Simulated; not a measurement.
# K2, r2SCAN: a self-consistent calculation at fixed positions

Program: an electronic-structure code (development build), plane waves with its own PAW datasets. The system is an isolated atom, molecule or cluster in a periodic box.

## Input

Lengths are in Å, energies in eV and positions fractional. Keys for the starting density, mixing and convergence are left out.

```yaml
crystal:
  lattice:
    - [13.527062, 0.0, 0.0]
    - [0.0, 13.527062, 0.0]
    - [0.0, 0.0, 13.527062]
  atoms:
    - { symbol: K, position: [0.5, 0.5, 0.364957779], spin: 1.0 }
    - { symbol: K, position: [0.5, 0.5, 0.635042221], spin: 1.0 }
kpoints:
  mp_grid: { grid: [1, 1, 1], shift: [0.0, 0.0, 0.0] }
magnetization:
  spin_polarized: true
scf:
  occupations: { method: fermi_dirac }
hamiltonian:
  pseudopotentials: { kind: paw }
  xc: r2scan
basis:
  ecutwfc: 500
```

## Result

- Free energy: -3083.6078 eV per cell, -1541.8039 eV per atom (its zero depends on the PAW datasets)
- Energy extrapolated to zero smearing: -3083.6054 eV per cell
- Valence electrons: 18
- k-points at the start of the run: 1 (the crystal's symmetry wasn't imposed)
- Spin: collinear
- Total spin moment of the cell: about 0.0 μB

Electrons near each atom are the smooth valence density's integral over a sphere (radii in Å: K 1.40). The spheres may overlap, only waves up to 11 Å⁻¹ are summed, and the values aren't ionic charges. The spin moments are the program's own, from other spheres that don't overlap.

| Atom | Electrons | Spin moment, μB |
|---|---|---|
| K 1 | 7.80 | -0.04 |
| K 2 | 7.80 | 0.04 |

Long-wave Fourier components of the smooth valence density, as its integral over the cell times exp(-iG·r), in electrons:

| h k l | d, Å | Re | Im |
|---|---|---|---|
| 0 0 1 | 13.527 | -11.6 | 0.00 |
| 0 1 0 | 13.527 | -17.1 | 0.00 |
| 1 0 0 | 13.527 | -17.1 | 0.00 |
| 0 1 1 | 9.565 | 11.0 | 0.00 |
| 0 1 -1 | 9.565 | 11.0 | 0.00 |
| 1 0 1 | 9.565 | 11.0 | 0.00 |
| 1 0 -1 | 9.565 | 11.0 | 0.00 |
| 1 1 0 | 9.565 | 16.4 | 0.00 |
| 1 -1 0 | 9.565 | 16.4 | 0.00 |
| 1 1 1 | 7.810 | -10.6 | 0.00 |
| 1 1 -1 | 7.810 | -10.6 | 0.00 |
| 1 -1 1 | 7.810 | -10.6 | 0.00 |
| 1 -1 -1 | 7.810 | -10.6 | 0.00 |
| 0 0 2 | 6.763 | -1.50 | 0.00 |

This state isn't known to be the ground state.
